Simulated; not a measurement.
# SnMn3N, B3LYP: a self-consistent calculation at fixed positions

Program: an electronic-structure code (development build), plane waves with its own PAW datasets. The cell is strained, with displaced atoms. It was generated, and needn't be a real material.

## Input

Lengths are in Å, energies in eV and positions fractional. Keys for the starting density, mixing and convergence are left out.

```yaml
crystal:
  lattice:
    - [3.872802, -0.063659, 0.097304]
    - [-0.063659, 3.974124, 0.026407]
    - [0.097304, 0.026407, 3.947664]
  atoms:
    - { symbol: Sn, position: [0.967648, 0.034731, 0.029698] }
    - { symbol: Mn, position: [0.956578, 0.515102, 0.464267], spin: 4.5 }
    - { symbol: Mn, position: [0.480742, 0.019199, 0.496303], spin: -4.5 }
    - { symbol: Mn, position: [0.469809, 0.488719, 0.00689], spin: 4.5 }
    - { symbol: "N", position: [0.470326, 0.50346, 0.507766] }
kpoints:
  mp_grid: { grid: [5, 5, 5], shift: [0, 0, 0] }
magnetization:
  spin_polarized: true
scf:
  occupations: { method: gaussian, width: 0.1127 }
hamiltonian:
  pseudopotentials: { kind: paw }
  xc: b3lyp
basis:
  ecutwfc: 420
```

## Result

- Free energy: -18136.8566 eV per cell, -3627.3713 eV per atom (its zero depends on the PAW datasets)
- Energy extrapolated to zero smearing: -18136.8565 eV per cell
- Valence electrons: 64
- k-points at the start of the run: 63
- Spin: collinear
- Total spin moment of the cell: about 3.0 μB

Electrons near each atom are the smooth valence density's integral over a sphere (radii in Å: Sn 1.40, Mn 1.40, N 1.02). The spheres may overlap, only waves up to 11 Å⁻¹ are summed, and the values aren't ionic charges. The spin moments are the program's own, from other spheres that don't overlap.

| Atom | Electrons | Spin moment, μB |
|---|---|---|
| Sn 1 | 12.73 | -0.04 |
| Mn 2 | 15.13 | 2.85 |
| Mn 3 | 14.97 | -3.07 |
| Mn 4 | 15.02 | 2.99 |
| N 5 | 5.24 | -0.03 |

Long-wave Fourier components of the smooth valence density, as its integral over the cell times exp(-iG·r), in electrons:

| h k l | d, Å | Re | Im |
|---|---|---|---|
| 0 1 0 | 3.972 | -6.23 | -3.27 |
| 0 0 1 | 3.944 | -5.81 | -5.16 |
| 1 0 0 | 3.868 | -6.19 | 0.80 |
| 1 0 1 | 2.833 | 2.15 | -4.30 |
| 0 1 1 | 2.819 | 0.28 | -1.27 |
| 1 -1 0 | 2.818 | 1.11 | -0.98 |
| 0 1 -1 | 2.779 | 0.56 | -3.01 |
| 1 1 0 | 2.727 | 0.61 | 1.22 |
| 1 0 -1 | 2.695 | 0.41 | 1.79 |
| 1 -1 1 | 2.322 | 27.7 | 8.83 |
| 1 1 1 | 2.292 | 28.3 | 3.91 |
| 1 -1 -1 | 2.265 | 27.5 | 7.22 |
| 1 1 -1 | 2.197 | 27.7 | 2.35 |
| 0 2 0 | 1.986 | 28.9 | -4.43 |

This state isn't known to be the ground state.
